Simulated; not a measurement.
# Cl6Be2SbI3, a composed functional: a self-consistent calculation at fixed positions

Program: an electronic-structure code (development build), plane waves with its own PAW datasets. The cell is a known structure type with other elements put in, then strained and with its atoms displaced. It was generated, and needn't be a real material.

## Input

Lengths are in Å, energies in eV and positions fractional. Keys for the starting density, mixing and convergence are left out.

```yaml
crystal:
  lattice:
    - [6.824714, 0.054053, 0.010085]
    - [1.11937, 6.894338, -0.004169]
    - [0.917163, 0.12541, 7.349854]
  atoms:
    - { symbol: Cl, position: [0.739177, 0.691667, 0.432329] }
    - { symbol: Cl, position: [0.25403, 0.27924, 0.557982] }
    - { symbol: Cl, position: [0.865125, 0.226521, 0.50348] }
    - { symbol: Cl, position: [0.13959, 0.802224, 0.491382] }
    - { symbol: Be, position: [0.50411, 0.224787, 0.883202] }
    - { symbol: Be, position: [0.495521, 0.706987, 0.1061] }
    - { symbol: Sb, position: [0.977406, 0.52142, 0.531917] }
    - { symbol: I, position: [0.659288, 0.269386, 0.162856] }
    - { symbol: I, position: [0.346472, 0.729045, 0.850155] }
    - { symbol: I, position: [0.978889, 0.977489, 0.018708] }
    - { symbol: Cl, position: [0.080092, 0.435914, 0.205616] }
    - { symbol: Cl, position: [0.908761, 0.522929, 0.826511] }
kpoints:
  mp_grid: { grid: [3, 3, 3], shift: [0.5, 0.0, 0.5] }
magnetization:
  spin_polarized: false
scf:
  occupations: { method: gaussian, width: 0.0117 }
  lower_state_search: "off"
hamiltonian:
  pseudopotentials: { kind: paw }
  xc:
    exchange: { pbe: { weight: 1.0, kappa: 1.253, mu: 0.1922 } }
    correlation: lyp
basis:
  ecutwfc: 420
```

## Result

- Free energy: -35571.5203 eV per cell, -2964.2934 eV per atom (its zero depends on the PAW datasets)
- Energy extrapolated to zero smearing: -35571.5200 eV per cell
- Valence electrons: 112
- k-points at the start of the run: 14
- Spin: not polarised

Electrons near each atom are the smooth valence density's integral over a sphere (radii in Å: Cl 1.28, Be 1.31, Sb 1.40, I 1.40). The spheres may overlap, only waves up to 11 Å⁻¹ are summed, and the values aren't ionic charges.

| Atom | Electrons |
|---|---|
| Cl 1 | 6.49 |
| Cl 2 | 6.26 |
| Cl 3 | 6.30 |
| Cl 4 | 6.24 |
| Be 5 | 1.09 |
| Be 6 | 1.36 |
| Sb 7 | 13.78 |
| I 8 | 15.04 |
| I 9 | 15.12 |
| I 10 | 15.06 |
| Cl 11 | 6.26 |
| Cl 12 | 6.37 |

Long-wave Fourier components of the smooth valence density, as its integral over the cell times exp(-iG·r), in electrons:

| h k l | d, Å | Re | Im |
|---|---|---|---|
| 0 0 1 | 7.349 | 2.03 | -0.87 |
| 0 1 0 | 6.885 | -14.1 | 1.67 |
| 1 0 0 | 6.678 | 26.3 | 4.24 |
| 1 0 1 | 5.270 | 6.30 | 0.53 |
| 1 1 0 | 5.245 | 15.5 | -0.58 |
| 0 1 1 | 5.063 | -0.57 | -1.34 |
| 0 1 -1 | 4.986 | 38.8 | 4.92 |
| 1 0 -1 | 4.669 | -27.6 | 0.36 |
| 1 1 1 | 4.503 | 43.4 | 0.30 |
| 1 -1 0 | 4.441 | -20.1 | -3.09 |
| 1 1 -1 | 4.069 | 21.4 | 7.44 |
| 1 -1 1 | 3.926 | -0.32 | 0.78 |
| 1 -1 -1 | 3.687 | 13.1 | 7.21 |
| 0 0 2 | 3.674 | 20.7 | -4.09 |

This state isn't known to be the ground state.
